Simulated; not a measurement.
# Sr2B4Ir4, r2SCAN: a self-consistent calculation at fixed positions

Program: an electronic-structure code (development build), plane waves with its own PAW datasets. The cell matches entry 7209434 of the Crystallography Open Database, at 1.008 times its volume per atom.

## Input

Lengths are in Å, energies in eV and positions fractional. Keys for the starting density, mixing and convergence are left out.

```yaml
crystal:
  lattice:
    - [0.0, 4.71461363, 3.02158405]
    - [5.37588281, 0.0, 3.02158405]
    - [5.37588281, 4.71461363, 0.0]
  atoms:
    - { symbol: Sr, position: [0.0, 0.0, 0.0] }
    - { symbol: Sr, position: [0.25, 0.25, 0.25] }
    - { symbol: B, position: [0.323, 0.677, 0.323] }
    - { symbol: B, position: [0.677, 0.323, 0.677] }
    - { symbol: B, position: [0.927, 0.573, 0.927] }
    - { symbol: B, position: [0.573, 0.927, 0.573] }
    - { symbol: Ir, position: [0.6302, 0.3698, 0.3698] }
    - { symbol: Ir, position: [0.3698, 0.6302, 0.6302] }
    - { symbol: Ir, position: [0.6198, 0.8802, 0.8802] }
    - { symbol: Ir, position: [0.8802, 0.6198, 0.6198] }
kpoints:
  mp_grid: { grid: [4, 4, 4], shift: [0.5, 0.5, 0.0] }
magnetization:
  spin_polarized: false
scf:
  occupations: { method: fermi_dirac }
  lower_state_search: "off"
hamiltonian:
  pseudopotentials: { kind: paw }
  xc: r2scan
basis:
  ecutwfc: 500
```

## Result

- Free energy: -55538.6121 eV per cell, -5553.8612 eV per atom (its zero depends on the PAW datasets)
- Energy extrapolated to zero smearing: -55538.5739 eV per cell
- Valence electrons: 100
- k-points at the start of the run: 15
- Spin: not polarised

Electrons near each atom are the smooth valence density's integral over a sphere (radii in Å: Sr 1.40, B 1.15, Ir 1.40). The spheres may overlap, only waves up to 11 Å⁻¹ are summed, and the values aren't ionic charges.

| Atom | Electrons |
|---|---|
| Sr 1 | 8.13 |
| Sr 2 | 8.13 |
| B 3 | 3.11 |
| B 4 | 3.11 |
| B 5 | 3.11 |
| B 6 | 3.11 |
| Ir 7 | 16.41 |
| Ir 8 | 16.41 |
| Ir 9 | 16.41 |
| Ir 10 | 16.41 |

Long-wave Fourier components of the smooth valence density, as its integral over the cell times exp(-iG·r), in electrons:

| h k l | d, Å | Re | Im |
|---|---|---|---|
| 0 1 0 | 4.599 | -13.4 | 13.4 |
| 1 1 1 | 4.599 | -13.4 | -13.4 |
| 1 0 0 | 4.599 | -13.4 | 13.4 |
| 0 0 1 | 4.599 | -13.4 | 13.4 |
| 1 -1 0 | 3.545 | 3.67 | 0.00 |
| 1 1 2 | 3.545 | 3.67 | 0.00 |
| 0 2 1 | 2.930 | 18.4 | 18.4 |
| 1 2 2 | 2.930 | 18.4 | -18.4 |
| 1 -1 -1 | 2.930 | 18.4 | 18.4 |
| 0 1 2 | 2.930 | 18.4 | 18.4 |
| 1 0 2 | 2.699 | -5.96 | -5.96 |
| 1 -1 1 | 2.699 | -5.96 | 5.96 |
| 2 0 1 | 2.699 | -5.96 | -5.96 |
| 2 1 2 | 2.699 | -5.96 | 5.96 |

This state isn't known to be the ground state.
